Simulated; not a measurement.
# VCe7O16, PBE: a self-consistent calculation at fixed positions

Program: an electronic-structure code (development build), plane waves with its own PAW datasets. The cell is a crystal's, with a point defect. It was generated, and needn't be a real material.

## Input

Lengths are in Å, energies in eV and positions fractional. Keys for the starting density, mixing and convergence are left out.

```yaml
crystal:
  lattice:
    - [0.0, 5.40928509, 5.40928509]
    - [5.40928509, 0.0, 5.40928509]
    - [5.40928509, 5.40928509, 0.0]
  atoms:
    - { symbol: V, position: [0.0, 0.0, 0.0], spin: 1.0 }
    - { symbol: Ce, position: [0.0, 0.0, 0.5] }
    - { symbol: Ce, position: [0.0, 0.5, 0.0] }
    - { symbol: Ce, position: [0.0, 0.5, 0.5] }
    - { symbol: Ce, position: [0.5, 0.0, 0.0] }
    - { symbol: Ce, position: [0.5, 0.0, 0.5] }
    - { symbol: Ce, position: [0.5, 0.5, 0.0] }
    - { symbol: Ce, position: [0.5, 0.5, 0.5] }
    - { symbol: O, position: [0.125, 0.125, 0.125] }
    - { symbol: O, position: [0.125, 0.125, 0.625] }
    - { symbol: O, position: [0.125, 0.625, 0.125] }
    - { symbol: O, position: [0.125, 0.625, 0.625] }
    - { symbol: O, position: [0.625, 0.125, 0.125] }
    - { symbol: O, position: [0.625, 0.125, 0.625] }
    - { symbol: O, position: [0.625, 0.625, 0.125] }
    - { symbol: O, position: [0.625, 0.625, 0.625] }
    - { symbol: O, position: [0.375, 0.375, 0.375] }
    - { symbol: O, position: [0.375, 0.375, 0.875] }
    - { symbol: O, position: [0.375, 0.875, 0.375] }
    - { symbol: O, position: [0.375, 0.875, 0.875] }
    - { symbol: O, position: [0.875, 0.375, 0.375] }
    - { symbol: O, position: [0.875, 0.375, 0.875] }
    - { symbol: O, position: [0.875, 0.875, 0.375] }
    - { symbol: O, position: [0.875, 0.875, 0.875] }
kpoints:
  mp_grid: { grid: [3, 3, 3], shift: [0.0, 0.0, 0.0] }
magnetization:
  spin_polarized: true
scf:
  occupations: { method: fermi_dirac }
hamiltonian:
  pseudopotentials: { kind: paw }
  xc: pbe
basis:
  ecutwfc: 420
```

## Result

- Free energy: -58056.4489 eV per cell, -2419.0187 eV per atom (its zero depends on the PAW datasets)
- Energy extrapolated to zero smearing: -58056.3780 eV per cell
- Valence electrons: 193
- k-points at the start of the run: 4
- Spin: collinear
- Total spin moment of the cell: about 1.0 μB

Electrons near each atom are the smooth valence density's integral over a sphere (radii in Å: V 1.40, Ce 1.40, O 0.95). The spheres may overlap, only waves up to 11 Å⁻¹ are summed, and the values aren't ionic charges. The spin moments are the program's own, from other spheres that don't overlap.

| Atom | Electrons | Spin moment, μB |
|---|---|---|
| V 1 | 11.50 | 1.16 |
| Ce 2 | 9.46 | 0.00 |
| Ce 3 | 9.46 | 0.00 |
| Ce 4 | 9.46 | 0.00 |
| Ce 5 | 9.46 | 0.00 |
| Ce 6 | 9.46 | 0.00 |
| Ce 7 | 9.46 | 0.00 |
| Ce 8 | 9.46 | 0.00 |
| O 9 | 5.64 | -0.04 |
| O 10 | 5.64 | -0.04 |
| O 11 | 5.64 | -0.04 |
| O 12 | 5.69 | 0.00 |
| O 13 | 5.64 | -0.04 |
| O 14 | 5.69 | 0.00 |
| O 15 | 5.69 | 0.00 |
| O 16 | 5.69 | 0.00 |
| O 17 | 5.69 | 0.00 |
| O 18 | 5.69 | 0.00 |
| O 19 | 5.69 | 0.00 |
| O 20 | 5.64 | -0.04 |
| O 21 | 5.69 | 0.00 |
| O 22 | 5.64 | -0.04 |
| O 23 | 5.64 | -0.04 |
| O 24 | 5.64 | -0.04 |

Long-wave Fourier components of the smooth valence density, as its integral over the cell times exp(-iG·r), in electrons:

| h k l | d, Å | Re | Im |
|---|---|---|---|
| 0 0 1 | 6.246 | 2.01 | 0.00 |
| 0 1 0 | 6.246 | 2.01 | 0.00 |
| 1 0 0 | 6.246 | 2.01 | 0.00 |
| 1 1 1 | 6.246 | 2.01 | 0.00 |
| 0 1 1 | 5.409 | 2.30 | 0.00 |
| 1 0 1 | 5.409 | 2.30 | 0.00 |
| 1 1 0 | 5.409 | 2.30 | 0.00 |
| 0 1 -1 | 3.825 | 2.95 | 0.00 |
| 1 0 -1 | 3.825 | 2.95 | 0.00 |
| 1 1 2 | 3.825 | 2.95 | 0.00 |
| 1 2 1 | 3.825 | 2.95 | 0.00 |
| 1 -1 0 | 3.825 | 2.95 | 0.00 |
| 2 1 1 | 3.825 | 2.95 | 0.00 |
| 0 1 2 | 3.262 | 3.42 | 0.00 |

This state isn't known to be the ground state. An open f shell has many self-consistent states, and a run often ends in a higher one.
